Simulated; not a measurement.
# CdCl, a composed functional with spin-orbit coupling: a self-consistent calculation at fixed positions

Program: an electronic-structure code (development build), plane waves with its own PAW datasets. The cell is a known structure type with other elements put in, at an estimated volume. It was generated, and needn't be a real material.

## Input

Lengths are in Å, energies in eV and positions fractional. Keys for the starting density, mixing and convergence are left out.

```yaml
crystal:
  lattice:
    - [0.0, 3.073157, 3.073157]
    - [3.073157, 0.0, 3.073157]
    - [3.073157, 3.073157, 0.0]
  atoms:
    - { symbol: Cd, position: [0.0, 0.0, 0.0] }
    - { symbol: Cl, position: [0.25, 0.25, 0.25] }
kpoints:
  mp_grid: { grid: [3, 3, 3], shift: [0, 0, 0] }
magnetization:
  noncollinear: true
  spin_orbit: true
scf:
  occupations: { method: gaussian, width: 0.0541 }
hamiltonian:
  pseudopotentials: { kind: paw_fr }
  xc:
    exchange: pbe
    correlation: pbe
    exx: { coeff: 0.13, omega: 0.149 }
basis:
  ecutwfc: 420
```

## Result

The hybrid ran on the mesh above. Its free energy and density were then corrected to a 5×5×5 mesh, by adding the change that a PBE run showed between the two meshes.

- Free energy: -9337.5054 eV per cell, -4668.7527 eV per atom (its zero depends on the PAW datasets)
- Valence electrons: 27
- k-points at the start of the run: 4
- Spin: spinor wavefunctions, with every site's spin moment under 0.01 μB

Electrons near each atom are the smooth valence density's integral over a sphere (radii in Å: Cd 1.40, Cl 1.28). The spheres may overlap, only waves up to 11 Å⁻¹ are summed, and the values aren't ionic charges.

| Atom | Electrons |
|---|---|
| Cd 1 | 18.62 |
| Cl 2 | 6.22 |

Long-wave Fourier components of the smooth valence density, as its integral over the cell times exp(-iG·r), in electrons:

| h k l | d, Å | Re | Im |
|---|---|---|---|
| 0 0 1 | 3.549 | 14.8 | -4.27 |
| 0 1 0 | 3.549 | 14.8 | -4.27 |
| 1 0 0 | 3.549 | 14.8 | -4.27 |
| 1 1 1 | 3.549 | 14.8 | 4.27 |
| 0 1 1 | 3.073 | 10.1 | 0.00 |
| 1 0 1 | 3.073 | 10.1 | 0.00 |
| 1 1 0 | 3.073 | 10.1 | 0.00 |
| 0 1 -1 | 2.173 | 12.1 | 0.00 |
| 1 0 -1 | 2.173 | 12.1 | 0.00 |
| 1 1 2 | 2.173 | 12.1 | 0.00 |
| 1 2 1 | 2.173 | 12.1 | 0.00 |
| 1 -1 0 | 2.173 | 12.1 | 0.00 |
| 2 1 1 | 2.173 | 12.1 | 0.00 |
| 0 1 2 | 1.853 | 8.40 | 1.02 |

This state isn't known to be the ground state.
